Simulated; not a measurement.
# SiLuPb, a composed functional: a self-consistent calculation at fixed positions

Program: an electronic-structure code (development build), plane waves with its own PAW datasets. The cell is a known structure type with other elements put in, then strained and with its atoms displaced. It was generated, and needn't be a real material.

## Input

Lengths are in Å, energies in eV and positions fractional. Keys for the starting density, mixing and convergence are left out.

```yaml
crystal:
  lattice:
    - [0.022655, 3.247611, 3.16475]
    - [3.32096, -0.090423, 3.277829]
    - [3.239855, 3.279585, -0.009319]
  atoms:
    - { symbol: Si, position: [0.98211, 0.004848, 0.03772] }
    - { symbol: Lu, position: [0.481065, 0.514391, 0.492879] }
    - { symbol: Pb, position: [0.242501, 0.216574, 0.269392] }
kpoints:
  mp_grid: { grid: [5, 5, 5], shift: [0.5, 0.5, 0.0] }
magnetization:
  spin_polarized: false
scf:
  occupations: { method: fermi_dirac, width: 0.0411 }
  lower_state_search: "off"
hamiltonian:
  pseudopotentials: { kind: paw }
  xc: { exchange: rpw86, correlation: lyp }
basis:
  ecutwfc: 420
```

## Result

- Free energy: -27412.3644 eV per cell, -9137.4548 eV per atom (its zero depends on the PAW datasets)
- Energy extrapolated to zero smearing: -27412.3595 eV per cell
- Valence electrons: 43
- k-points at the start of the run: 63
- Spin: not polarised

Electrons near each atom are the smooth valence density's integral over a sphere (radii in Å: Si 1.40, Lu 1.40, Pb 1.40). The spheres may overlap, only waves up to 11 Å⁻¹ are summed, and the values aren't ionic charges.

| Atom | Electrons |
|---|---|
| Si 1 | 3.31 |
| Lu 2 | 23.05 |
| Pb 3 | 12.49 |

Long-wave Fourier components of the smooth valence density, as its integral over the cell times exp(-iG·r), in electrons:

| h k l | d, Å | Re | Im |
|---|---|---|---|
| 0 1 0 | 3.883 | -15.5 | -7.48 |
| 0 0 1 | 3.756 | -18.5 | -10.4 |
| 1 1 1 | 3.743 | -18.5 | 7.37 |
| 1 0 0 | 3.706 | -16.7 | -11.1 |
| 1 0 1 | 3.307 | 11.1 | 3.40 |
| 0 1 1 | 3.268 | 11.2 | -1.92 |
| 1 1 0 | 3.223 | 11.4 | -1.45 |
| 0 1 -1 | 2.352 | 20.0 | -0.09 |
| 1 -1 0 | 2.344 | 19.9 | 2.18 |
| 1 2 1 | 2.332 | 19.9 | 1.53 |
| 1 1 2 | 2.305 | 19.9 | 1.62 |
| 2 1 1 | 2.267 | 19.3 | 3.63 |
| 1 0 -1 | 2.259 | 19.4 | 2.02 |
| 1 -1 1 | 2.024 | -13.4 | -7.26 |

This state isn't known to be the ground state.
